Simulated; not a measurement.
# Sr2CuO4, PBE with spin-orbit coupling: a self-consistent calculation at fixed positions

Program: an electronic-structure code (development build), plane waves with its own PAW datasets. The cell is a known structure type with other elements put in, then strained and with its atoms displaced. It was generated, and needn't be a real material.

## Input

Lengths are in Å, energies in eV and positions fractional. Keys for the starting density, mixing and convergence are left out.

```yaml
crystal:
  lattice:
    - [0.016737, 3.959236, -0.001928]
    - [3.982237, 0.016737, 0.05828]
    - [1.909652, 1.990959, -5.874986]
  atoms:
    - { symbol: Sr, position: [0.350545, 0.348918, 0.303606] }
    - { symbol: Sr, position: [0.666746, 0.620235, 0.692849] }
    - { symbol: Cu, position: [0.042045, 0.993407, 0.997293], spin: 1, spin_axis: [0.89925, 0.07822, -0.43038] }
    - { symbol: O, position: [0.528583, 0.969002, 0.987018] }
    - { symbol: O, position: [0.995193, 0.48732, 0.002171] }
    - { symbol: O, position: [0.750305, 0.237128, 0.511592] }
    - { symbol: O, position: [0.243915, 0.721491, 0.52595] }
kpoints:
  mp_grid: { grid: [5, 5, 3], shift: [0.5, 0.5, 0.0] }
magnetization:
  noncollinear: true
  spin_orbit: true
scf:
  occupations: { method: fermi_dirac }
hamiltonian:
  pseudopotentials: { kind: paw_fr }
  xc: pbe
basis:
  ecutwfc: 420
```

## Result

- Free energy: -15984.6063 eV per cell, -2283.5152 eV per atom (its zero depends on the PAW datasets)
- Energy extrapolated to zero smearing: -15984.5186 eV per cell
- Valence electrons: 63
- k-points at the start of the run: 75
- Spin: spinor wavefunctions
- Total spin moment of the cell: about (1.5, -1.6, -0.1) μB

Electrons near each atom are the smooth valence density's integral over a sphere (radii in Å: Sr 1.40, Cu 1.40, O 0.95). The spheres may overlap, only waves up to 11 Å⁻¹ are summed, and the values aren't ionic charges. The spin moments are the program's own, under a smooth weight round each atom that overlaps its neighbours', so an atom can show some of a neighbour's spin and they needn't add up to the total.

| Atom | Electrons | Spin moment (x, y, z), μB |
|---|---|---|
| Sr 1 | 8.29 | 0.02, -0.02, 0.00 |
| Sr 2 | 8.49 | 0.04, -0.05, 0.00 |
| Cu 3 | 18.78 | 0.23, -0.23, -0.02 |
| O 4 | 5.57 | 0.21, -0.22, -0.02 |
| O 5 | 5.56 | 0.22, -0.23, -0.02 |
| O 6 | 5.59 | 0.41, -0.42, -0.04 |
| O 7 | 5.60 | 0.40, -0.41, -0.03 |

Long-wave Fourier components of the smooth valence density, as its integral over the cell times exp(-iG·r), in electrons:

| h k l | d, Å | Re | Im |
|---|---|---|---|
| 0 0 1 | 5.901 | 12.0 | 2.00 |
| 0 1 0 | 3.807 | 7.22 | 0.41 |
| 1 0 1 | 3.755 | 8.27 | -2.99 |
| 1 0 0 | 3.752 | 8.88 | -2.67 |
| 0 1 1 | 3.738 | 9.73 | 1.32 |
| 0 0 2 | 2.951 | 24.6 | -1.18 |
| 0 1 -1 | 2.841 | 23.0 | 1.34 |
| 1 1 1 | 2.819 | 5.21 | -3.51 |
| 1 -1 0 | 2.795 | 4.97 | -2.76 |
| 1 0 2 | 2.792 | 21.2 | -3.27 |
| 1 0 -1 | 2.789 | 21.3 | -3.18 |
| 0 1 2 | 2.757 | 22.2 | 3.22 |
| 1 1 0 | 2.564 | 11.0 | -2.41 |
| 1 -1 1 | 2.548 | 11.3 | -3.98 |

This state isn't known to be the ground state.
